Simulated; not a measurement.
# Mn2F4, a composed functional: a self-consistent calculation at fixed positions

Program: an electronic-structure code (development build), plane waves with its own PAW datasets. The cell is strained, with displaced atoms. It was generated, and needn't be a real material.

## Input

Lengths are in Å, energies in eV and positions fractional. Keys for the starting density, mixing and convergence are left out.

```yaml
crystal:
  lattice:
    - [5.040215, 0.005278, -0.000679]
    - [0.005278, 5.026235, -0.003375]
    - [-0.000461, -0.002293, 3.398674]
  atoms:
    - { symbol: Mn, position: [0.003862, 0.996401, 0.00752], spin: 4.5 }
    - { symbol: Mn, position: [0.502752, 0.504341, 0.501495], spin: 4.5 }
    - { symbol: F, position: [0.30695, 0.311792, 0.000613] }
    - { symbol: F, position: [0.200924, 0.80437, 0.507167] }
    - { symbol: F, position: [0.689768, 0.69666, 0.994352] }
    - { symbol: F, position: [0.808712, 0.193798, 0.504302] }
kpoints:
  mp_grid: { grid: [2, 2, 3], shift: [0, 0, 0] }
magnetization:
  spin_polarized: true
scf:
  occupations: { method: cold, width: 0.0224 }
  lower_state_search: full
hamiltonian:
  pseudopotentials: { kind: paw }
  xc:
    exchange: pbe
    correlation: pbe
    exx: { coeff: 0.475, omega: 0.127 }
basis:
  ecutwfc: 420
```

## Result

The hybrid ran on the mesh above. Its free energy and density were then corrected to a 4×4×5 mesh, by adding the change that a PBE run showed between the two meshes.

- Free energy: -11035.5848 eV per cell, -1839.2641 eV per atom (its zero depends on the PAW datasets)
- Valence electrons: 58
- k-points at the start of the run: 8
- Spin: collinear
- Total spin moment of the cell: about 0.0 μB

Electrons near each atom are the smooth valence density's integral over a sphere (radii in Å: Mn 1.40, F 0.96). The spheres may overlap, only waves up to 11 Å⁻¹ are summed, and the values aren't ionic charges. The spin moments are the program's own, from other spheres that don't overlap.

| Atom | Electrons | Spin moment, μB |
|---|---|---|
| Mn 1 | 13.75 | -4.42 |
| Mn 2 | 13.81 | 4.37 |
| F 3 | 6.79 | 0.02 |
| F 4 | 6.79 | -0.02 |
| F 5 | 6.79 | 0.02 |
| F 6 | 6.78 | -0.02 |

Long-wave Fourier components of the smooth valence density, as its integral over the cell times exp(-iG·r), in electrons:

| h k l | d, Å | Re | Im |
|---|---|---|---|
| 1 0 0 | 5.040 | -0.38 | -0.27 |
| 0 1 0 | 5.026 | -0.18 | 0.76 |
| 1 1 0 | 3.563 | 25.4 | -0.66 |
| 1 -1 0 | 3.555 | 25.0 | 0.38 |
| 0 0 1 | 3.399 | -0.01 | 0.20 |
| 1 0 -1 | 2.818 | 12.6 | 0.15 |
| 1 0 1 | 2.817 | 12.3 | -0.85 |
| 0 1 -1 | 2.817 | 12.7 | 0.52 |
| 0 1 1 | 2.814 | 12.1 | -0.45 |
| 2 0 0 | 2.520 | 3.49 | -0.46 |
| 0 2 0 | 2.513 | 3.50 | 0.22 |
| 1 1 -1 | 2.461 | -17.3 | 0.87 |
| 1 1 1 | 2.458 | -17.0 | 0.64 |
| 1 -1 1 | 2.458 | 17.4 | -0.91 |

This state isn't known to be the ground state.
